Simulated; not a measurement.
# Sn2Co4Nb2, r2SCAN: a self-consistent calculation at fixed positions

Program: an electronic-structure code (development build), plane waves with its own PAW datasets. The cell is a slab in vacuum. It was generated, and needn't be a real material.

## Input

Lengths are in Å, energies in eV and positions fractional. Keys for the starting density, mixing and convergence are left out.

```yaml
crystal:
  lattice:
    - [4.355755, 0.0, 0.0]
    - [-2.134661, 3.750866, 0.0]
    - [0.0, 0.0, 18.064147]
  atoms:
    - { symbol: Sn, position: [0.540665, 0.471372, 0.026862] }
    - { symbol: Sn, position: [0.869381, 0.123852, 0.217319] }
    - { symbol: Co, position: [0.537637, 0.46619, 0.17293], spin: 3.0 }
    - { symbol: Co, position: [0.869631, 0.116641, 0.365194], spin: 3.0 }
    - { symbol: Co, position: [0.871892, 0.122014, 0.072469], spin: 3.0 }
    - { symbol: Co, position: [0.200464, 0.810722, 0.271901], spin: 3.0 }
    - { symbol: Nb, position: [0.216574, 0.818625, 0.125939], spin: 1.0 }
    - { symbol: Nb, position: [0.582977, 0.488024, 0.326619], spin: 1.0 }
kpoints:
  mp_grid: { grid: [5, 5, 1], shift: [0.5, 0.0, 0.0] }
magnetization:
  spin_polarized: true
scf:
  occupations: { method: fermi_dirac }
hamiltonian:
  pseudopotentials: { kind: paw }
  xc: r2scan
basis:
  ecutwfc: 500
```

## Result

- Free energy: -41727.1669 eV per cell, -5215.8959 eV per atom (its zero depends on the PAW datasets)
- Energy extrapolated to zero smearing: -41727.1036 eV per cell
- Valence electrons: 122
- k-points at the start of the run: 13
- Spin: collinear
- Total spin moment of the cell: about 5.2 μB

Electrons near each atom are the smooth valence density's integral over a sphere (radii in Å: Sn 1.40, Co 1.39, Nb 1.40). The spheres may overlap, only waves up to 11 Å⁻¹ are summed, and the values aren't ionic charges. The spin moments are the program's own, from other spheres that don't overlap.

| Atom | Electrons | Spin moment, μB |
|---|---|---|
| Sn 1 | 12.35 | 0.01 |
| Sn 2 | 12.59 | 0.01 |
| Co 3 | 16.91 | 1.42 |
| Co 4 | 16.44 | 1.62 |
| Co 5 | 16.72 | 1.43 |
| Co 6 | 16.74 | 1.36 |
| Nb 7 | 11.38 | -0.08 |
| Nb 8 | 11.25 | -0.23 |

Long-wave Fourier components of the smooth valence density, as its integral over the cell times exp(-iG·r), in electrons:

| h k l | d, Å | Re | Im |
|---|---|---|---|
| 0 0 1 | 18.064 | 28.9 | -87.7 |
| 0 0 2 | 9.032 | -23.6 | -17.4 |
| 0 0 3 | 6.021 | 13.3 | -10.1 |
| 0 0 4 | 4.516 | -7.70 | -19.4 |
| 1 0 0 | 3.786 | 1.63 | 15.6 |
| 0 1 0 | 3.751 | 4.60 | -10.3 |
| 1 -1 0 | 3.748 | 10.6 | 8.72 |
| 1 0 1 | 3.705 | -0.86 | -1.41 |
| 1 0 -1 | 3.705 | -14.7 | 5.17 |
| 0 1 1 | 3.672 | -9.49 | -8.76 |
| 0 1 -1 | 3.672 | -3.52 | 2.23 |
| 1 -1 1 | 3.670 | 11.2 | -4.77 |
| 1 -1 -1 | 3.670 | 4.44 | 1.55 |
| 0 0 5 | 3.613 | 0.86 | 1.56 |

This state isn't known to be the ground state.
